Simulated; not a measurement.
# La9Ga4, r2SCAN: a self-consistent calculation at fixed positions

Program: an electronic-structure code (development build), plane waves with its own PAW datasets. The cell is a known structure type with other elements put in, at an estimated volume. It was generated, and needn't be a real material.

## Input

Lengths are in Å, energies in eV and positions fractional. Keys for the starting density, mixing and convergence are left out.

```yaml
crystal:
  lattice:
    - [0.0, 0.0, 5.175457]
    - [6.080983, -6.080983, 2.587728]
    - [6.080983, 6.080983, -2.587728]
  atoms:
    - { symbol: La, position: [0.403, 0.7224, 0.5284] }
    - { symbol: La, position: [0.1254, 0.4716, 0.7224] }
    - { symbol: La, position: [0.597, 0.2776, 0.4716] }
    - { symbol: La, position: [0.8746, 0.5284, 0.2776] }
    - { symbol: La, position: [0.5, 0.0, 0.0] }
    - { symbol: Ga, position: [0.2661, 0.1218, 0.654] }
    - { symbol: Ga, position: [0.3879, 0.346, 0.1218] }
    - { symbol: Ga, position: [0.7339, 0.8782, 0.346] }
    - { symbol: Ga, position: [0.6121, 0.654, 0.8782] }
    - { symbol: La, position: [0.107, 0.0742, 0.2882] }
    - { symbol: La, position: [0.1812, 0.7118, 0.0742] }
    - { symbol: La, position: [0.893, 0.9258, 0.7118] }
    - { symbol: La, position: [0.8188, 0.2882, 0.9258] }
kpoints:
  mp_grid: { grid: [4, 2, 2], shift: [0.5, 0.5, 0.5] }
magnetization:
  spin_polarized: false
scf:
  occupations: { method: fermi_dirac }
  lower_state_search: "off"
hamiltonian:
  pseudopotentials: { kind: paw }
  xc: r2scan
basis:
  ecutwfc: 500
```

## Result

- Free energy: -71548.9600 eV per cell, -5503.7662 eV per atom (its zero depends on the PAW datasets)
- Energy extrapolated to zero smearing: -71548.7338 eV per cell
- Valence electrons: 151
- k-points at the start of the run: 8
- Spin: not polarised

Electrons near each atom are the smooth valence density's integral over a sphere (radii in Å: La 1.40, Ga 1.40). The spheres may overlap, only waves up to 11 Å⁻¹ are summed, and the values aren't ionic charges.

| Atom | Electrons |
|---|---|
| La 1 | 8.25 |
| La 2 | 8.25 |
| La 3 | 8.25 |
| La 4 | 8.25 |
| La 5 | 8.30 |
| Ga 6 | 12.05 |
| Ga 7 | 12.05 |
| Ga 8 | 12.05 |
| Ga 9 | 12.05 |
| La 10 | 8.30 |
| La 11 | 8.30 |
| La 12 | 8.30 |
| La 13 | 8.30 |

Long-wave Fourier components of the smooth valence density, as its integral over the cell times exp(-iG·r), in electrons:

| h k l | d, Å | Re | Im |
|---|---|---|---|
| 0 1 0 | 8.600 | 3.79 | 0.00 |
| 0 0 1 | 8.600 | 3.79 | 0.00 |
| 0 1 1 | 6.081 | -12.4 | 0.00 |
| 0 1 -1 | 6.081 | -12.4 | 0.00 |
| 1 1 0 | 4.762 | -11.0 | 0.00 |
| 1 0 0 | 4.762 | -11.0 | 0.00 |
| 1 0 -1 | 4.762 | -11.0 | 0.00 |
| 1 1 -1 | 4.762 | -11.0 | 0.00 |
| 0 2 0 | 4.300 | -4.09 | 0.00 |
| 0 0 2 | 4.300 | -4.08 | 0.00 |
| 0 2 1 | 3.846 | 13.9 | 0.00 |
| 0 1 2 | 3.846 | -18.1 | 0.00 |
| 0 2 -1 | 3.846 | -18.1 | 0.00 |
| 0 1 -2 | 3.846 | 13.9 | 0.00 |

This state isn't known to be the ground state.
